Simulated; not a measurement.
# K2NaMoF6, r2SCAN: a self-consistent calculation at fixed positions

Program: an electronic-structure code (development build), plane waves with its own PAW datasets. The cell is a known structure type with other elements put in, at an estimated volume. It was generated, and needn't be a real material.

## Input

Lengths are in Å, energies in eV and positions fractional. Keys for the starting density, mixing and convergence are left out.

```yaml
crystal:
  lattice:
    - [0.0, 4.181677, 4.181677]
    - [4.181677, 0.0, 4.181677]
    - [4.181677, 4.181677, 0.0]
  atoms:
    - { symbol: K, position: [0.25, 0.25, 0.25] }
    - { symbol: K, position: [0.75, 0.75, 0.75] }
    - { symbol: Na, position: [0.5, 0.5, 0.5] }
    - { symbol: Mo, position: [0.0, 0.0, 0.0] }
    - { symbol: F, position: [0.77, 0.23, 0.23] }
    - { symbol: F, position: [0.23, 0.77, 0.23] }
    - { symbol: F, position: [0.23, 0.77, 0.77] }
    - { symbol: F, position: [0.77, 0.23, 0.77] }
    - { symbol: F, position: [0.23, 0.23, 0.77] }
    - { symbol: F, position: [0.77, 0.77, 0.23] }
kpoints:
  mp_grid: { grid: [4, 4, 4], shift: [0.0, 0.0, 0.0] }
magnetization:
  spin_polarized: false
scf:
  occupations: { method: cold, width: 0.1001 }
  lower_state_search: "off"
hamiltonian:
  pseudopotentials: { kind: paw }
  xc: r2scan
basis:
  ecutwfc: 500
```

## Result

- Free energy: -14408.4017 eV per cell, -1440.8402 eV per atom (its zero depends on the PAW datasets)
- Energy extrapolated to zero smearing: -14408.3824 eV per cell
- Valence electrons: 83
- k-points at the start of the run: 8
- Spin: not polarised

Electrons near each atom are the smooth valence density's integral over a sphere (radii in Å: K 1.40, Na 1.40, Mo 1.40, F 0.96). The spheres may overlap, only waves up to 11 Å⁻¹ are summed, and the values aren't ionic charges.

| Atom | Electrons |
|---|---|
| K 1 | 7.81 |
| K 2 | 7.81 |
| Na 3 | 8.48 |
| Mo 4 | 13.79 |
| F 5 | 6.80 |
| F 6 | 6.80 |
| F 7 | 6.80 |
| F 8 | 6.80 |
| F 9 | 6.80 |
| F 10 | 6.80 |

Long-wave Fourier components of the smooth valence density, as its integral over the cell times exp(-iG·r), in electrons:

| h k l | d, Å | Re | Im |
|---|---|---|---|
| 0 0 1 | 4.829 | 7.82 | 0.00 |
| 0 1 0 | 4.829 | 7.82 | 0.00 |
| 1 0 0 | 4.829 | 7.82 | 0.00 |
| 1 1 1 | 4.829 | 7.82 | 0.00 |
| 0 1 1 | 4.182 | 17.6 | 0.00 |
| 1 0 1 | 4.182 | 17.6 | 0.00 |
| 1 1 0 | 4.182 | 17.6 | 0.00 |
| 0 1 -1 | 2.957 | 13.9 | 0.00 |
| 1 0 -1 | 2.957 | 13.9 | 0.00 |
| 1 1 2 | 2.957 | 13.9 | 0.00 |
| 1 2 1 | 2.957 | 13.9 | 0.00 |
| 1 -1 0 | 2.957 | 13.9 | 0.00 |
| 2 1 1 | 2.957 | 13.9 | 0.00 |
| 1 1 -1 | 2.522 | -0.97 | 0.00 |

This state isn't known to be the ground state.
